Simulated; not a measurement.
# Ru2Y4Si4, a composed functional: a self-consistent calculation at fixed positions

Program: an electronic-structure code (development build), plane waves with its own PAW datasets. The cell is a known structure type with other elements put in, then strained and with its atoms displaced. It was generated, and needn't be a real material.

## Input

Lengths are in Å, energies in eV and positions fractional. Keys for the starting density, mixing and convergence are left out.

```yaml
crystal:
  lattice:
    - [0.005315, 0.000495, 4.218808]
    - [0.404526, -8.94687, -2.109872]
    - [5.316707, 0.027414, 2.116168]
  atoms:
    - { symbol: Ru, position: [0.882977, 0.629371, 0.912968] }
    - { symbol: Ru, position: [0.129043, 0.365198, 0.073561] }
    - { symbol: "Y", position: [0.876335, 0.298947, 0.66264] }
    - { symbol: "Y", position: [0.144699, 0.715249, 0.33101] }
    - { symbol: Si, position: [0.516421, 0.455247, 0.260309] }
    - { symbol: Si, position: [0.403287, 0.560198, 0.755498] }
    - { symbol: "Y", position: [0.590878, 0.882198, 0.735854] }
    - { symbol: "Y", position: [0.405849, 0.115913, 0.247536] }
    - { symbol: Si, position: [0.927135, 0.935788, 0.12384] }
    - { symbol: Si, position: [0.088119, 0.110841, 0.875334] }
kpoints:
  mp_grid: { grid: [5, 2, 4], shift: [0.5, 0.0, 0.5] }
magnetization:
  spin_polarized: false
scf:
  occupations: { method: fermi_dirac }
  lower_state_search: "off"
hamiltonian:
  pseudopotentials: { kind: paw }
  xc: { exchange: r2scan, correlation: pbesol }
basis:
  ecutwfc: 500
```

## Result

- Free energy: -29833.8225 eV per cell, -2983.3822 eV per atom (its zero depends on the PAW datasets)
- Energy extrapolated to zero smearing: -29833.7388 eV per cell
- Valence electrons: 92
- k-points at the start of the run: 20
- Spin: not polarised

Electrons near each atom are the smooth valence density's integral over a sphere (radii in Å: Ru 1.40, Y 1.40, Si 1.40). The spheres may overlap, only waves up to 11 Å⁻¹ are summed, and the values aren't ionic charges.

| Atom | Electrons |
|---|---|
| Ru 1 | 15.33 |
| Ru 2 | 15.36 |
| Y 3 | 8.92 |
| Y 4 | 8.84 |
| Si 5 | 3.67 |
| Si 6 | 3.78 |
| Y 7 | 8.91 |
| Y 8 | 9.01 |
| Si 9 | 3.85 |
| Si 10 | 3.93 |

Long-wave Fourier components of the smooth valence density, as its integral over the cell times exp(-iG·r), in electrons:

| h k l | d, Å | Re | Im |
|---|---|---|---|
| 0 1 0 | 8.949 | -11.5 | -0.60 |
| 0 0 1 | 5.310 | 18.7 | 0.82 |
| 0 1 1 | 4.649 | -17.0 | -3.03 |
| 0 1 -1 | 4.488 | -3.95 | 0.26 |
| 0 2 0 | 4.474 | -7.99 | 0.13 |
| 1 0 1 | 3.845 | -8.24 | 0.35 |
| 1 -1 0 | 3.839 | -8.00 | 1.42 |
| 1 -1 1 | 3.821 | 0.21 | -1.24 |
| 1 0 0 | 3.815 | 14.5 | -2.44 |
| 0 2 1 | 3.492 | 1.47 | -1.37 |
| 0 2 -1 | 3.355 | 7.10 | -1.09 |
| 1 1 1 | 3.301 | -9.05 | -1.24 |
| 1 -2 0 | 3.297 | -12.1 | 1.16 |
| 1 -2 1 | 3.257 | -17.3 | 1.42 |

This state isn't known to be the ground state.
